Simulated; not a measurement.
# BTmRh3, r2SCAN: a self-consistent calculation at fixed positions

Program: an electronic-structure code (development build), plane waves with its own PAW datasets. The cell matches entry 1511316 of the Crystallography Open Database, at 1.002 times its volume per atom.

## Input

Lengths are in Å, energies in eV and positions fractional. Keys for the starting density, mixing and convergence are left out.

```yaml
crystal:
  lattice:
    - [4.132124, 0.0, 0.0]
    - [0.0, 4.132124, 0.0]
    - [0.0, 0.0, 4.132124]
  atoms:
    - { symbol: B, position: [0.5, 0.5, 0.5] }
    - { symbol: Tm, position: [0.0, 0.0, 0.0] }
    - { symbol: Rh, position: [0.0, 0.5, 0.5] }
    - { symbol: Rh, position: [0.5, 0.0, 0.5] }
    - { symbol: Rh, position: [0.5, 0.5, 0.0] }
kpoints:
  mp_grid: { grid: [4, 4, 4], shift: [0.0, 0.0, 0.0] }
magnetization:
  spin_polarized: false
scf:
  occupations: { method: fermi_dirac }
  lower_state_search: standard
hamiltonian:
  pseudopotentials: { kind: paw }
  xc: r2scan
basis:
  ecutwfc: 500
```

## Result

- Free energy: -32327.7673 eV per cell, -6465.5535 eV per atom (its zero depends on the PAW datasets)
- Energy extrapolated to zero smearing: -32327.5573 eV per cell
- Valence electrons: 77
- k-points at the start of the run: 36 (the crystal's symmetry wasn't imposed)
- Spin: not polarised

Electrons near each atom are the smooth valence density's integral over a sphere (radii in Å: B 1.15, Tm 1.40, Rh 1.40). The spheres may overlap, only waves up to 11 Å⁻¹ are summed, and the values aren't ionic charges.

| Atom | Electrons |
|---|---|
| B 1 | 3.55 |
| Tm 2 | 20.98 |
| Rh 3 | 16.58 |
| Rh 4 | 16.58 |
| Rh 5 | 16.58 |

Long-wave Fourier components of the smooth valence density, as its integral over the cell times exp(-iG·r), in electrons:

| h k l | d, Å | Re | Im |
|---|---|---|---|
| 0 0 1 | 4.132 | 3.20 | 0.00 |
| 0 1 0 | 4.132 | 3.20 | 0.00 |
| 1 0 0 | 4.132 | 3.20 | 0.00 |
| 0 1 1 | 2.922 | 6.28 | 0.00 |
| 0 1 -1 | 2.922 | 6.28 | 0.00 |
| 1 0 1 | 2.922 | 6.28 | 0.00 |
| 1 0 -1 | 2.922 | 6.28 | 0.00 |
| 1 1 0 | 2.922 | 6.28 | 0.00 |
| 1 -1 0 | 2.922 | 6.28 | 0.00 |
| 1 1 1 | 2.386 | 38.0 | 0.00 |
| 1 1 -1 | 2.386 | 38.0 | 0.00 |
| 1 -1 1 | 2.386 | 38.0 | 0.00 |
| 1 -1 -1 | 2.386 | 38.0 | 0.00 |
| 0 0 2 | 2.066 | 33.4 | 0.00 |

This state isn't known to be the ground state.
